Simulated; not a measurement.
# FeC2N2Se2, a composed functional: a self-consistent calculation at fixed positions

Program: an electronic-structure code (development build), plane waves with its own PAW datasets. The cell is a known structure type with other elements put in, then strained and with its atoms displaced. It was generated, and needn't be a real material.

## Input

Lengths are in Å, energies in eV and positions fractional. Keys for the starting density, mixing and convergence are left out.

```yaml
crystal:
  lattice:
    - [-0.036959, 3.874459, -0.042278]
    - [5.637289, -1.989725, 0.153005]
    - [1.544039, 0.051495, -6.173835]
  atoms:
    - { symbol: Fe, position: [0.999575, 0.998858, 0.001543] }
    - { symbol: C, position: [0.73869, 0.504489, 0.778628] }
    - { symbol: C, position: [0.242838, 0.485583, 0.218174] }
    - { symbol: "N", position: [0.859089, 0.724856, 0.821093] }
    - { symbol: "N", position: [0.156189, 0.28069, 0.17121] }
    - { symbol: Se, position: [0.619454, 0.224662, 0.738306] }
    - { symbol: Se, position: [0.378815, 0.779171, 0.274816] }
kpoints:
  mp_grid: { grid: [5, 4, 3], shift: [0.0, 0.5, 0.0] }
magnetization:
  spin_polarized: false
scf:
  occupations: { method: gaussian, width: 0.0661 }
  lower_state_search: "off"
hamiltonian:
  pseudopotentials: { kind: paw }
  xc: { exchange: { pbe: 0.51, rpw86: 0.49 }, correlation: pbe }
basis:
  ecutwfc: 420
```

## Result

- Free energy: -16737.4456 eV per cell, -2391.0637 eV per atom (its zero depends on the PAW datasets)
- Energy extrapolated to zero smearing: -16737.4456 eV per cell
- Valence electrons: 66
- k-points at the start of the run: 30
- Spin: not polarised

Electrons near each atom are the smooth valence density's integral over a sphere (radii in Å: Fe 1.40, C 1.06, N 1.02, Se 1.40). The spheres may overlap, only waves up to 11 Å⁻¹ are summed, and the values aren't ionic charges.

| Atom | Electrons |
|---|---|
| Fe 1 | 15.37 |
| C 2 | 4.45 |
| C 3 | 4.47 |
| N 4 | 4.94 |
| N 5 | 5.10 |
| Se 6 | 15.50 |
| Se 7 | 15.26 |

Long-wave Fourier components of the smooth valence density, as its integral over the cell times exp(-iG·r), in electrons:

| h k l | d, Å | Re | Im |
|---|---|---|---|
| 0 0 1 | 6.207 | 16.7 | 0.12 |
| 0 1 0 | 5.482 | 10.8 | -0.10 |
| 0 1 1 | 4.648 | 29.5 | -1.52 |
| 0 1 -1 | 3.723 | -6.27 | -0.76 |
| 1 -1 0 | 3.679 | -1.13 | -0.56 |
| 1 0 0 | 3.626 | -0.53 | -0.27 |
| 1 0 1 | 3.265 | -9.61 | 0.13 |
| 1 -1 -1 | 3.242 | -6.59 | -0.53 |
| 0 0 2 | 3.104 | -18.0 | 1.23 |
| 1 -1 1 | 3.093 | 37.7 | -0.42 |
| 1 0 -1 | 3.012 | 38.8 | 0.67 |
| 0 1 2 | 2.998 | 2.44 | 0.71 |
| 0 2 0 | 2.741 | -10.4 | 1.10 |
| 0 2 1 | 2.740 | 20.4 | -0.41 |

This state isn't known to be the ground state.
